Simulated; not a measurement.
# Mg2Si2O6, a composed functional: a self-consistent calculation at fixed positions

Program: an electronic-structure code (development build), plane waves with its own PAW datasets. The cell is a known structure type with other elements put in, at an estimated volume. It was generated, and needn't be a real material.

## Input

Lengths are in Å, energies in eV and positions fractional. Keys for the starting density, mixing and convergence are left out.

```yaml
crystal:
  lattice:
    - [2.471841, 4.281352, 0.0]
    - [-2.471841, 4.281352, 0.0]
    - [0.0, -2.854231, 5.34116]
  atoms:
    - { symbol: Mg, position: [0.0, 0.0, 0.0] }
    - { symbol: Mg, position: [0.5, 0.5, 0.5] }
    - { symbol: Si, position: [0.25, 0.25, 0.75] }
    - { symbol: Si, position: [0.75, 0.75, 0.25] }
    - { symbol: O, position: [0.529, 0.971, 0.75] }
    - { symbol: O, position: [0.25, 0.529, 0.75] }
    - { symbol: O, position: [0.971, 0.25, 0.75] }
    - { symbol: O, position: [0.471, 0.029, 0.25] }
    - { symbol: O, position: [0.75, 0.471, 0.25] }
    - { symbol: O, position: [0.029, 0.75, 0.25] }
kpoints:
  mp_grid: { grid: [3, 3, 2], shift: [0, 0, 0] }
magnetization:
  spin_polarized: false
scf:
  occupations: { method: gaussian, width: 0.013 }
hamiltonian:
  pseudopotentials: { kind: paw }
  xc: { preset: r2scan0, exx: 0.18 }
basis:
  ecutwfc: 500
```

## Result

The hybrid ran on the mesh above. Its free energy and density were then corrected to a 4×4×4 mesh, by adding the change that an r2SCAN run showed between the two meshes.

- Free energy: -8544.3350 eV per cell, -854.4335 eV per atom (its zero depends on the PAW datasets)
- Valence electrons: 64
- k-points at the start of the run: 8
- Spin: not polarised

Electrons near each atom are the smooth valence density's integral over a sphere (radii in Å: Mg 1.40, Si 1.40, O 0.95). The spheres may overlap, only waves up to 11 Å⁻¹ are summed, and the values aren't ionic charges.

| Atom | Electrons |
|---|---|
| Mg 1 | 8.94 |
| Mg 2 | 8.94 |
| Si 3 | 10.31 |
| Si 4 | 10.31 |
| O 5 | 6.08 |
| O 6 | 6.08 |
| O 7 | 6.08 |
| O 8 | 6.08 |
| O 9 | 6.08 |
| O 10 | 6.08 |

Long-wave Fourier components of the smooth valence density, as the integral over the cell of the density times exp(-iG·r), in electrons:

| h k l | d, Å | Re | Im |
|---|---|---|---|
| 1 1 0 | 3.776 | 5.68 | 0.00 |
| 0 1 -1 | 3.776 | 5.68 | 0.00 |
| 1 0 -1 | 3.776 | 5.68 | 0.00 |
| 0 1 1 | 2.925 | 21.6 | 0.00 |
| 1 1 -2 | 2.925 | 21.6 | 0.00 |
| 1 0 1 | 2.925 | 21.6 | 0.00 |
| 0 0 2 | 2.671 | -14.0 | 0.00 |
| 1 2 -1 | 2.472 | 3.39 | 0.00 |
| 1 -1 0 | 2.472 | 3.39 | 0.00 |
| 2 1 -1 | 2.472 | 3.39 | 0.00 |
| 1 2 0 | 2.243 | -16.7 | 0.00 |
| 1 2 -2 | 2.243 | 16.7 | 0.00 |
| 2 1 0 | 2.243 | 16.7 | 0.00 |
| 2 1 -2 | 2.243 | -16.7 | 0.00 |

This state isn't known to be the ground state.
